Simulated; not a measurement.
# Li4As2Ge2Se8, a composed functional: a self-consistent calculation at fixed positions

Program: an electronic-structure code (development build), plane waves with its own PAW datasets. The cell is a known structure type with other elements put in, at an estimated volume. It was generated, and needn't be a real material.

## Input

Lengths are in Å, energies in eV and positions fractional. Keys for the starting density, mixing and convergence are left out.

```yaml
crystal:
  lattice:
    - [6.665447, 0.0, 0.0]
    - [0.0, 6.978194, 0.0]
    - [-0.009218, 0.0, 8.386061]
  atoms:
    - { symbol: Li, position: [0.05, 0.84, 0.89] }
    - { symbol: Li, position: [0.55, 0.16, 0.39] }
    - { symbol: Li, position: [0.54, 0.689, 0.114] }
    - { symbol: Li, position: [0.04, 0.311, 0.614] }
    - { symbol: As, position: [0.5253, 0.67983, 0.64247] }
    - { symbol: As, position: [0.0253, 0.32017, 0.14247] }
    - { symbol: Ge, position: [0.02507, 0.82275, 0.38942] }
    - { symbol: Ge, position: [0.52507, 0.17725, 0.88942] }
    - { symbol: Se, position: [0.64052, 0.34149, 0.65309] }
    - { symbol: Se, position: [0.14052, 0.65851, 0.15309] }
    - { symbol: Se, position: [0.64566, 0.85216, 0.88273] }
    - { symbol: Se, position: [0.14566, 0.14784, 0.38273] }
    - { symbol: Se, position: [0.66495, 0.81335, 0.39573] }
    - { symbol: Se, position: [0.16495, 0.18665, 0.89573] }
    - { symbol: Se, position: [0.15131, 0.6802, 0.62928] }
    - { symbol: Se, position: [0.65131, 0.3198, 0.12928] }
kpoints:
  mp_grid: { grid: [3, 3, 2], shift: [0.0, 0.0, 0.0] }
magnetization:
  spin_polarized: false
scf:
  occupations: { method: fermi_dirac }
  lower_state_search: "off"
hamiltonian:
  pseudopotentials: { kind: paw }
  xc: { exchange: rpw86, correlation: none }
basis:
  ecutwfc: 420
```

## Result

- Free energy: -62737.9506 eV per cell, -3921.1219 eV per atom (its zero depends on the PAW datasets)
- Energy extrapolated to zero smearing: -62737.8654 eV per cell
- Valence electrons: 198
- k-points at the start of the run: 8
- Spin: not polarised

Electrons near each atom are the smooth valence density's integral over a sphere (radii in Å: Li 1.40, As 1.40, Ge 1.40, Se 1.40). The spheres may overlap, only waves up to 11 Å⁻¹ are summed, and the values aren't ionic charges.

| Atom | Electrons |
|---|---|
| Li 1 | 2.72 |
| Li 2 | 2.72 |
| Li 3 | 2.74 |
| Li 4 | 2.74 |
| As 5 | 13.99 |
| As 6 | 13.99 |
| Ge 7 | 13.08 |
| Ge 8 | 13.08 |
| Se 9 | 15.09 |
| Se 10 | 15.09 |
| Se 11 | 15.14 |
| Se 12 | 15.14 |
| Se 13 | 15.14 |
| Se 14 | 15.14 |
| Se 15 | 15.11 |
| Se 16 | 15.11 |

Long-wave Fourier components of the smooth valence density, as its integral over the cell times exp(-iG·r), in electrons:

| h k l | d, Å | Re | Im |
|---|---|---|---|
| 0 1 0 | 6.978 | 1.01 | 0.00 |
| 0 1 1 | 5.364 | -2.36 | -32.4 |
| 0 1 -1 | 5.364 | 2.36 | -32.4 |
| 1 0 -1 | 5.221 | 0.49 | 35.0 |
| 1 0 1 | 5.215 | -10.0 | -33.5 |
| 1 1 0 | 4.820 | -1.30 | 0.89 |
| 1 -1 0 | 4.820 | 1.30 | -0.89 |
| 0 0 2 | 4.193 | -0.89 | -0.48 |
| 1 1 -1 | 4.180 | -14.3 | 2.23 |
| 1 -1 -1 | 4.180 | -14.3 | 2.23 |
| 1 1 1 | 4.178 | -14.6 | 4.93 |
| 1 -1 1 | 4.178 | -14.6 | 4.93 |
| 0 1 2 | 3.594 | 12.9 | 68.1 |
| 0 1 -2 | 3.594 | 12.9 | -68.1 |

This state isn't known to be the ground state.
